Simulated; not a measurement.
# ZrSe2, PBE0: a self-consistent calculation at fixed positions

Program: an electronic-structure code (development build), plane waves with its own PAW datasets. The cell is a known structure type with other elements put in, at an estimated volume. It was generated, and needn't be a real material.

## Input

Lengths are in Å, energies in eV and positions fractional. Keys for the starting density, mixing and convergence are left out.

```yaml
crystal:
  lattice:
    - [3.448281, 0.0, 0.0]
    - [-1.724141, 2.986301, 0.0]
    - [-1.724141, 0.995434, 6.290194]
  atoms:
    - { symbol: Zr, position: [0.3333, 0.6667, 0.0] }
    - { symbol: Se, position: [0.5763, 0.4237, 0.729] }
    - { symbol: Se, position: [0.7547, 0.2453, 0.264] }
kpoints:
  mp_grid: { grid: [4, 4, 2], shift: [0, 0, 0] }
magnetization:
  spin_polarized: false
scf:
  occupations: { method: fermi_dirac }
hamiltonian:
  pseudopotentials: { kind: paw }
  xc: pbe0
basis:
  ecutwfc: 420
```

## Result

The hybrid ran on the mesh above. Its free energy and density were then corrected to a 6×6×3 mesh, by adding the change that a PBE run showed between the two meshes.

- Free energy: -15130.2473 eV per cell, -5043.4158 eV per atom (its zero depends on the PAW datasets)
- Valence electrons: 44
- k-points at the start of the run: 14
- Spin: not polarised

Electrons near each atom are the smooth valence density's integral over a sphere (radii in Å: Zr 1.40, Se 1.40). The spheres may overlap, only waves up to 11 Å⁻¹ are summed, and the values aren't ionic charges.

| Atom | Electrons |
|---|---|
| Zr 1 | 10.25 |
| Se 2 | 15.21 |
| Se 3 | 15.25 |

Long-wave Fourier components of the smooth valence density, as its integral over the cell times exp(-iG·r), in electrons:

| h k l | d, Å | Re | Im |
|---|---|---|---|
| 0 0 1 | 6.290 | 6.66 | -0.06 |
| 0 0 2 | 3.145 | -15.8 | -0.97 |
| 0 1 0 | 2.950 | -12.2 | -10.8 |
| 1 0 0 | 2.950 | -12.2 | 10.8 |
| 1 -1 -1 | 2.950 | -12.2 | -10.8 |
| 0 1 1 | 2.847 | -7.33 | -3.30 |
| 1 0 -1 | 2.847 | -7.33 | 3.30 |
| 1 -1 0 | 2.847 | -7.32 | -3.29 |
| 0 1 -1 | 2.523 | 3.81 | 14.1 |
| 1 0 1 | 2.523 | 3.81 | -14.1 |
| 1 -1 -2 | 2.523 | 3.81 | 14.1 |
| 0 1 2 | 2.342 | 5.76 | 18.6 |
| 1 0 -2 | 2.342 | 5.76 | -18.6 |
| 1 -1 1 | 2.342 | 5.76 | 18.6 |

This state isn't known to be the ground state.
